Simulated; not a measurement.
# Bi2O7ClGdNa, a composed functional: a self-consistent calculation at fixed positions

Program: an electronic-structure code (development build), plane waves with its own PAW datasets. The cell is a stack of two films. It was generated, and needn't be a real material.

## Input

Lengths are in Å, energies in eV and positions fractional. Keys for the starting density, mixing and convergence are left out.

```yaml
crystal:
  lattice:
    - [4.067211, 0.002991, 0.008311]
    - [-0.194216, 4.088582, 0.014187]
    - [0.024503, 0.043112, 12.063125]
  atoms:
    - { symbol: Bi, position: [0.437405, 0.030288, 0.53061] }
    - { symbol: Bi, position: [0.438825, 0.027941, 0.238652] }
    - { symbol: O, position: [0.417927, 0.532428, 0.616711] }
    - { symbol: O, position: [0.920209, 0.01026, 0.618104] }
    - { symbol: O, position: [0.420245, 0.524362, 0.152482] }
    - { symbol: O, position: [0.935506, 0.012544, 0.158965] }
    - { symbol: Cl, position: [0.944892, 0.543156, 0.390826] }
    - { symbol: Gd, position: [0.931496, 0.492224, 0.050393] }
    - { symbol: Na, position: [0.978853, 0.884262, 0.844334] }
    - { symbol: O, position: [0.498247, 0.385477, 0.847635] }
    - { symbol: O, position: [0.193422, 0.3887, 0.903046] }
    - { symbol: O, position: [0.493903, 0.089768, 0.780211] }
kpoints:
  mp_grid: { grid: [5, 5, 2], shift: [0.0, 0.0, 0.0] }
magnetization:
  spin_polarized: false
scf:
  occupations: { method: gaussian, width: 0.0105 }
  lower_state_search: "off"
hamiltonian:
  pseudopotentials: { kind: paw }
  xc: { exchange: b88, correlation: pbe }
basis:
  ecutwfc: 420
```

## Result

- Free energy: -40782.7590 eV per cell, -3398.5633 eV per atom (its zero depends on the PAW datasets)
- Energy extrapolated to zero smearing: -40782.7579 eV per cell
- Valence electrons: 106
- k-points at the start of the run: 26
- Spin: not polarised

Electrons near each atom are the smooth valence density's integral over a sphere (radii in Å: Bi 1.40, O 0.95, Cl 1.28, Gd 1.40, Na 1.40). The spheres may overlap, only waves up to 11 Å⁻¹ are summed, and the values aren't ionic charges.

| Atom | Electrons |
|---|---|
| Bi 1 | 12.63 |
| Bi 2 | 12.65 |
| O 3 | 5.41 |
| O 4 | 5.43 |
| O 5 | 5.66 |
| O 6 | 5.67 |
| Cl 7 | 6.18 |
| Gd 8 | 15.98 |
| Na 9 | 8.41 |
| O 10 | 5.74 |
| O 11 | 5.80 |
| O 12 | 5.56 |

Long-wave Fourier components of the smooth valence density, as its integral over the cell times exp(-iG·r), in electrons:

| h k l | d, Å | Re | Im |
|---|---|---|---|
| 0 0 1 | 12.063 | 10.1 | -1.64 |
| 0 0 2 | 6.031 | 1.18 | -11.4 |
| 0 1 0 | 4.089 | 4.36 | -6.23 |
| 1 0 0 | 4.063 | -2.72 | -5.13 |
| 0 0 3 | 4.021 | -20.7 | 9.88 |
| 0 1 1 | 3.881 | -16.8 | 0.06 |
| 0 1 -1 | 3.864 | -21.0 | -4.95 |
| 1 0 1 | 3.855 | 18.9 | 2.38 |
| 1 0 -1 | 3.845 | 15.9 | 4.56 |
| 0 1 2 | 3.396 | -16.0 | -1.44 |
| 1 0 2 | 3.377 | 15.8 | 5.90 |
| 0 1 -2 | 3.373 | -17.9 | 1.73 |
| 1 0 -2 | 3.363 | 10.4 | -1.08 |
| 0 0 4 | 3.016 | -10.3 | -14.9 |

This state isn't known to be the ground state.
